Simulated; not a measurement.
# Rb3I3Sb2, PBE: a self-consistent calculation at fixed positions

Program: an electronic-structure code (development build), plane waves with its own PAW datasets. The cell is a known structure type with other elements put in, at an estimated volume. It was generated, and needn't be a real material.

## Input

Lengths are in Å, energies in eV and positions fractional. Keys for the starting density, mixing and convergence are left out.

```yaml
crystal:
  lattice:
    - [3.550229, 6.149175, 0.0]
    - [-3.550229, 6.149175, 0.0]
    - [-3.550229, 2.049721, 7.967765]
  atoms:
    - { symbol: Rb, position: [0.5, 0.0, 0.5] }
    - { symbol: Rb, position: [0.0813, 0.8374, 0.2439] }
    - { symbol: Rb, position: [0.9187, 0.1626, 0.7561] }
    - { symbol: I, position: [0.5, 0.5, 0.0] }
    - { symbol: I, position: [0.0, 0.5, 0.0] }
    - { symbol: I, position: [0.5, 0.0, 0.0] }
    - { symbol: Sb, position: [0.2471, 0.5058, 0.7413] }
    - { symbol: Sb, position: [0.7529, 0.4942, 0.2587] }
kpoints:
  mp_grid: { grid: [3, 4, 3], shift: [0.5, 0.5, 0.5] }
magnetization:
  spin_polarized: false
scf:
  occupations: { method: gaussian, width: 0.0477 }
  lower_state_search: "off"
hamiltonian:
  pseudopotentials: { kind: paw }
  xc: pbe
basis:
  ecutwfc: 420
```

## Result

- Free energy: -45312.1993 eV per cell, -5664.0249 eV per atom (its zero depends on the PAW datasets)
- Energy extrapolated to zero smearing: -45312.1993 eV per cell
- Valence electrons: 108
- k-points at the start of the run: 18
- Spin: not polarised

Electrons near each atom are the smooth valence density's integral over a sphere (radii in Å: Rb 1.40, I 1.40, Sb 1.40). The spheres may overlap, only waves up to 11 Å⁻¹ are summed, and the values aren't ionic charges.

| Atom | Electrons |
|---|---|
| Rb 1 | 7.42 |
| Rb 2 | 7.44 |
| Rb 3 | 7.44 |
| I 4 | 15.13 |
| I 5 | 15.13 |
| I 6 | 15.13 |
| Sb 7 | 13.10 |
| Sb 8 | 13.10 |

Long-wave Fourier components of the smooth valence density, as its integral over the cell times exp(-iG·r), in electrons:

| h k l | d, Å | Re | Im |
|---|---|---|---|
| 0 0 1 | 7.968 | 38.3 | 0.00 |
| 0 1 1 | 5.955 | -8.93 | 0.00 |
| 1 0 0 | 5.955 | -8.93 | 0.00 |
| 1 1 0 | 5.955 | -8.93 | 0.00 |
| 0 1 0 | 5.468 | -25.7 | 0.00 |
| 1 0 -1 | 5.468 | -25.7 | 0.00 |
| 1 1 1 | 5.468 | -25.7 | 0.00 |
| 0 1 2 | 4.285 | 10.0 | 0.00 |
| 1 0 1 | 4.285 | 10.0 | 0.00 |
| 1 1 -1 | 4.285 | 10.0 | 0.00 |
| 0 0 2 | 3.984 | 10.2 | 0.00 |
| 0 1 -1 | 3.774 | -23.8 | 0.00 |
| 1 0 -2 | 3.774 | -23.8 | 0.00 |
| 1 1 2 | 3.774 | -23.8 | 0.00 |

This state isn't known to be the ground state.
